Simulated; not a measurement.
# HSiGaSr, a composed functional: a self-consistent calculation at fixed positions

Program: an electronic-structure code (development build), plane waves with its own PAW datasets. The cell is a known structure type with other elements put in, at an estimated volume. It was generated, and needn't be a real material.

## Input

Lengths are in Å, energies in eV and positions fractional. Keys for the starting density, mixing and convergence are left out.

```yaml
crystal:
  lattice:
    - [4.263608, 0.0, 0.0]
    - [-2.131804, 3.692396, 0.0]
    - [0.0, 0.0, 4.963631]
  atoms:
    - { symbol: H, position: [0.6667, 0.3333, 0.925] }
    - { symbol: Si, position: [0.3333, 0.6667, 0.4337] }
    - { symbol: Ga, position: [0.6667, 0.3333, 0.5568] }
    - { symbol: Sr, position: [0.0, 0.0, 0.0] }
kpoints:
  mp_grid: { grid: [3, 3, 2], shift: [0, 0, 0] }
magnetization:
  spin_polarized: false
scf:
  occupations: { method: fermi_dirac }
hamiltonian:
  pseudopotentials: { kind: paw }
  xc: { preset: r2scan0, exx: 0.202 }
basis:
  ecutwfc: 500
```

## Result

The hybrid ran on the mesh above. Its free energy and density were then corrected to a 5×5×4 mesh, by adding the change that an r2SCAN run showed between the two meshes.

- Free energy: -8001.0650 eV per cell, -2000.2663 eV per atom (its zero depends on the PAW datasets)
- Valence electrons: 28
- k-points at the start of the run: 8
- Spin: not polarised

Electrons near each atom are the smooth valence density's integral over a sphere (radii in Å: H 0.66, Si 1.40, Ga 1.40, Sr 1.40). The spheres may overlap, only waves up to 11 Å⁻¹ are summed, and the values aren't ionic charges.

| Atom | Electrons |
|---|---|
| H 1 | 0.68 |
| Si 2 | 3.29 |
| Ga 3 | 12.12 |
| Sr 4 | 8.02 |

Long-wave Fourier components of the smooth valence density, as its integral over the cell times exp(-iG·r), in electrons:

| h k l | d, Å | Re | Im |
|---|---|---|---|
| 0 0 1 | 4.964 | -4.88 | 3.23 |
| 0 1 0 | 3.692 | -0.69 | -7.83 |
| 1 0 0 | 3.692 | -0.69 | 7.83 |
| 1 -1 0 | 3.692 | -0.70 | -7.83 |
| 0 1 1 | 2.963 | 12.3 | 4.45 |
| 0 1 -1 | 2.963 | 5.49 | 7.47 |
| 1 0 1 | 2.963 | 5.49 | -7.47 |
| 1 0 -1 | 2.963 | 12.3 | -4.45 |
| 1 -1 1 | 2.963 | 12.3 | 4.44 |
| 1 -1 -1 | 2.963 | 5.50 | 7.47 |
| 0 0 2 | 2.482 | 10.4 | -4.50 |
| 1 1 0 | 2.132 | 10.5 | 0.00 |
| 1 -2 0 | 2.132 | 10.5 | 0.00 |
| 2 -1 0 | 2.132 | 10.5 | 0.00 |

This state isn't known to be the ground state.
